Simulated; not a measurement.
# Cu2CaS2, r2SCAN0: a self-consistent calculation at fixed positions

Program: an electronic-structure code (development build), plane waves with its own PAW datasets. The cell is strained, with displaced atoms. It was generated, and needn't be a real material.

## Input

Lengths are in Å, energies in eV and positions fractional. Keys for the starting density, mixing and convergence are left out.

```yaml
crystal:
  lattice:
    - [1.996357, 3.462349, 0.039161]
    - [-2.012092, 3.471433, 0.029749]
    - [0.015582, 0.065868, 6.541691]
  atoms:
    - { symbol: Cu, position: [0.325996, 0.359278, 0.369383], spin: 1.0 }
    - { symbol: Cu, position: [0.693223, 0.663786, 0.617003], spin: 1.0 }
    - { symbol: Ca, position: [0.00631, 0.998087, 0.003913] }
    - { symbol: S, position: [0.282545, 0.387924, 0.71899] }
    - { symbol: S, position: [0.760656, 0.593076, 0.236206] }
kpoints:
  mp_grid: { grid: [3, 3, 2], shift: [0, 0, 0] }
magnetization:
  spin_polarized: true
scf:
  occupations: { method: cold, width: 0.0721 }
hamiltonian:
  pseudopotentials: { kind: paw }
  xc: r2scan0
basis:
  ecutwfc: 500
```

## Result

The hybrid ran on the mesh above. Its free energy and density were then corrected to a 5×5×3 mesh, by adding the change that an r2SCAN run showed between the two meshes.

- Free energy: -16896.2266 eV per cell, -3379.2453 eV per atom (its zero depends on the PAW datasets)
- Valence electrons: 60
- k-points at the start of the run: 10
- Spin: collinear, with every site's spin moment under 0.01 μB

Electrons near each atom are the smooth valence density's integral over a sphere (radii in Å: Cu 1.40, Ca 1.40, S 1.32). The spheres may overlap, only waves up to 11 Å⁻¹ are summed, and the values aren't ionic charges.

| Atom | Electrons |
|---|---|
| Cu 1 | 18.68 |
| Cu 2 | 18.61 |
| Ca 3 | 8.43 |
| S 4 | 5.55 |
| S 5 | 5.57 |

Long-wave Fourier components of the smooth valence density, as its integral over the cell times exp(-iG·r), in electrons:

| h k l | d, Å | Re | Im |
|---|---|---|---|
| 0 0 1 | 6.541 | -17.5 | -1.36 |
| 0 1 0 | 3.477 | -16.9 | 1.06 |
| 1 1 0 | 3.466 | -13.2 | 2.19 |
| 1 0 0 | 3.463 | -6.66 | 0.60 |
| 0 0 2 | 3.270 | 0.54 | -1.98 |
| 1 1 1 | 3.088 | 29.7 | -3.18 |
| 1 0 1 | 3.079 | 0.79 | -0.15 |
| 0 1 1 | 3.078 | 4.30 | 0.79 |
| 0 1 -1 | 3.063 | 31.4 | -2.88 |
| 1 0 -1 | 3.043 | 27.7 | -1.39 |
| 1 1 -1 | 3.038 | 3.35 | 0.17 |
| 1 1 2 | 2.403 | -16.1 | 1.15 |
| 1 0 2 | 2.395 | 28.2 | 0.15 |
| 0 1 2 | 2.389 | 27.7 | 0.89 |

This state isn't known to be the ground state.
